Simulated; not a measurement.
# GeBr4, CAM-B3LYP: a self-consistent calculation at fixed positions

Program: an electronic-structure code (development build), plane waves with its own PAW datasets. The system is an isolated atom, molecule or cluster in a periodic box.

## Input

Lengths are in Å, energies in eV and positions fractional. Keys for the starting density, mixing and convergence are left out.

```yaml
crystal:
  lattice:
    - [14.494293, 0.0, 0.0]
    - [0.0, 15.045757, 0.0]
    - [0.0, 0.0, 14.833751]
  atoms:
    - { symbol: Ge, position: [0.482340018, 0.496066696, 0.474590428] }
    - { symbol: Br, position: [0.388230075, 0.625999535, 0.469162954] }
    - { symbol: Br, position: [0.53552376, 0.460569043, 0.620654251] }
    - { symbol: Br, position: [0.611769925, 0.52473811, 0.379345749] }
    - { symbol: Br, position: [0.3967883, 0.374000465, 0.405083473] }
kpoints:
  mp_grid: { grid: [1, 1, 1], shift: [0, 0, 0] }
magnetization:
  spin_polarized: false
scf:
  occupations: { method: fermi_dirac, width: 0.0676 }
hamiltonian:
  pseudopotentials: { kind: paw }
  xc: cam_b3lyp
basis:
  ecutwfc: 420
```

## Result

- Free energy: -15497.3042 eV per cell, -3099.4608 eV per atom (its zero depends on the PAW datasets)
- Valence electrons: 42
- k-points at the start of the run: 1
- Spin: not polarised

Electrons near each atom are the smooth valence density's integral over a sphere (radii in Å: Ge 1.40, Br 1.40). The spheres may overlap, only waves up to 11 Å⁻¹ are summed, and the values aren't ionic charges.

| Atom | Electrons |
|---|---|
| Ge 1 | 12.83 |
| Br 2 | 6.01 |
| Br 3 | 6.01 |
| Br 4 | 6.02 |
| Br 5 | 5.99 |

Long-wave Fourier components of the smooth valence density, as its integral over the cell times exp(-iG·r), in electrons:

| h k l | d, Å | Re | Im |
|---|---|---|---|
| 0 1 0 | 15.046 | -36.4 | -0.95 |
| 0 0 1 | 14.834 | -35.5 | -7.29 |
| 1 0 0 | 14.494 | -35.8 | -4.09 |
| 0 1 1 | 10.563 | 30.7 | 5.75 |
| 0 1 -1 | 10.563 | 30.7 | -5.63 |
| 1 1 0 | 10.438 | 31.2 | 2.94 |
| 1 -1 0 | 10.438 | 31.5 | 0.42 |
| 1 0 1 | 10.367 | 29.1 | 9.76 |
| 1 0 -1 | 10.367 | 31.7 | -0.36 |
| 1 1 1 | 8.537 | -26.7 | -5.30 |
| 1 1 -1 | 8.537 | -27.4 | -0.71 |
| 1 -1 1 | 8.537 | -25.8 | -7.57 |
| 1 -1 -1 | 8.537 | -27.0 | 3.44 |
| 0 2 0 | 7.523 | 23.7 | 1.65 |

This state isn't known to be the ground state.
